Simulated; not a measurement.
# Rb2Hg, a composed functional: a self-consistent calculation at fixed positions

Program: an electronic-structure code (development build), plane waves with its own PAW datasets. The cell is a known structure type with other elements put in, then strained and with its atoms displaced. It was generated, and needn't be a real material.

## Input

Lengths are in Å, energies in eV and positions fractional. Keys for the starting density, mixing and convergence are left out.

```yaml
crystal:
  lattice:
    - [0.037848, 4.27092, 0.053987]
    - [4.446122, 0.037848, 0.099087]
    - [2.062802, 2.056757, -8.092331]
  atoms:
    - { symbol: Rb, position: [0.298488, 0.353441, 0.28658] }
    - { symbol: Rb, position: [0.656507, 0.651782, 0.74536] }
    - { symbol: Hg, position: [0.97977, 0.967214, 0.999378] }
kpoints:
  mp_grid: { grid: [4, 4, 3], shift: [0.0, 0.0, 0.0] }
magnetization:
  spin_polarized: false
scf:
  occupations: { method: fermi_dirac }
  lower_state_search: "off"
hamiltonian:
  pseudopotentials: { kind: paw }
  xc: { exchange: { rpbe: 0.54, pbe: 0.46 }, correlation: pbesol }
basis:
  ecutwfc: 420
```

## Result

- Free energy: -20393.8573 eV per cell, -6797.9524 eV per atom (its zero depends on the PAW datasets)
- Energy extrapolated to zero smearing: -20393.8337 eV per cell
- Valence electrons: 38
- k-points at the start of the run: 26
- Spin: not polarised

Electrons near each atom are the smooth valence density's integral over a sphere (radii in Å: Rb 1.40, Hg 1.40). The spheres may overlap, only waves up to 11 Å⁻¹ are summed, and the values aren't ionic charges.

| Atom | Electrons |
|---|---|
| Rb 1 | 7.45 |
| Rb 2 | 7.46 |
| Hg 3 | 18.52 |

Long-wave Fourier components of the smooth valence density, as its integral over the cell times exp(-iG·r), in electrons:

| h k l | d, Å | Re | Im |
|---|---|---|---|
| 0 0 1 | 8.161 | 16.7 | 0.28 |
| 0 1 0 | 4.335 | 8.49 | 3.35 |
| 0 1 1 | 4.240 | 6.98 | 4.23 |
| 1 0 0 | 4.155 | 10.4 | 1.27 |
| 1 0 1 | 4.106 | 5.77 | 1.62 |
| 0 0 2 | 4.080 | 4.73 | 2.29 |
| 0 1 -1 | 3.518 | 22.4 | 3.55 |
| 1 0 -1 | 3.399 | 22.5 | 3.86 |
| 0 1 2 | 3.369 | 20.6 | 1.33 |
| 1 0 2 | 3.320 | 19.5 | 1.47 |
| 1 1 1 | 3.104 | 20.2 | 4.46 |
| 1 -1 0 | 3.053 | 20.9 | 0.31 |
| 1 1 0 | 2.949 | 7.76 | 3.54 |
| 1 -1 1 | 2.872 | 12.4 | -0.88 |

This state isn't known to be the ground state.
